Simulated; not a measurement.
# Sr2InLiO6, r2SCAN: a self-consistent calculation at fixed positions

Program: an electronic-structure code (development build), plane waves with its own PAW datasets. The cell is a known structure type with other elements put in, then strained and with its atoms displaced. It was generated, and needn't be a real material.

## Input

Lengths are in Å, energies in eV and positions fractional. Keys for the starting density, mixing and convergence are left out.

```yaml
crystal:
  lattice:
    - [-0.017316, 5.727387, -0.069281]
    - [5.877723, -0.017316, -0.001258]
    - [2.931095, 2.904151, -4.207326]
  atoms:
    - { symbol: Sr, position: [0.760336, 0.228655, 0.494023] }
    - { symbol: Sr, position: [0.245642, 0.745638, 0.50192] }
    - { symbol: In, position: [0.001691, 0.983812, 0.993192] }
    - { symbol: Li, position: [0.507709, 0.528704, 0.984637] }
    - { symbol: O, position: [0.253696, 0.249905, 0.490682] }
    - { symbol: O, position: [0.739102, 0.758185, 0.510804] }
    - { symbol: O, position: [0.285029, 0.212616, 0.018674] }
    - { symbol: O, position: [0.218445, 0.727254, 0.003113] }
    - { symbol: O, position: [0.742082, 0.768262, 0.971877] }
    - { symbol: O, position: [0.778008, 0.26944, 0.024834] }
kpoints:
  mp_grid: { grid: [4, 4, 4], shift: [0.0, 0.0, 0.0] }
magnetization:
  spin_polarized: false
scf:
  occupations: { method: fermi_dirac, width: 0.0177 }
  lower_state_search: "off"
hamiltonian:
  pseudopotentials: { kind: paw }
  xc: r2scan
basis:
  ecutwfc: 500
```

## Result

- Free energy: -16337.9529 eV per cell, -1633.7953 eV per atom (its zero depends on the PAW datasets)
- Energy extrapolated to zero smearing: -16337.9445 eV per cell
- Valence electrons: 72
- k-points at the start of the run: 36
- Spin: not polarised

Electrons near each atom are the smooth valence density's integral over a sphere (radii in Å: Sr 1.40, In 1.40, Li 1.40, O 0.95). The spheres may overlap, only waves up to 11 Å⁻¹ are summed, and the values aren't ionic charges.

| Atom | Electrons |
|---|---|
| Sr 1 | 7.96 |
| Sr 2 | 7.94 |
| In 3 | 11.99 |
| Li 4 | 3.66 |
| O 5 | 5.51 |
| O 6 | 5.50 |
| O 7 | 5.46 |
| O 8 | 5.58 |
| O 9 | 5.56 |
| O 10 | 5.48 |

Long-wave Fourier components of the smooth valence density, as its integral over the cell times exp(-iG·r), in electrons:

| h k l | d, Å | Re | Im |
|---|---|---|---|
| 0 1 1 | 4.806 | 3.61 | 1.81 |
| 0 1 0 | 4.804 | 9.14 | 1.62 |
| 1 0 1 | 4.774 | 6.87 | 0.15 |
| 1 0 0 | 4.669 | 8.28 | 0.14 |
| 0 0 1 | 4.171 | 9.26 | -0.11 |
| 1 -1 0 | 4.114 | 8.83 | -0.44 |
| 1 1 1 | 4.089 | 8.62 | -0.76 |
| 1 -1 1 | 2.954 | 8.45 | -1.39 |
| 1 1 2 | 2.946 | 8.55 | 0.62 |
| 0 2 1 | 2.939 | 9.60 | 1.64 |
| 1 -1 -1 | 2.905 | 8.86 | -4.80 |
| 1 1 0 | 2.895 | 8.67 | 1.22 |
| 2 0 1 | 2.863 | 10.7 | 1.90 |
| 1 0 2 | 2.525 | 4.51 | -0.10 |

This state isn't known to be the ground state.
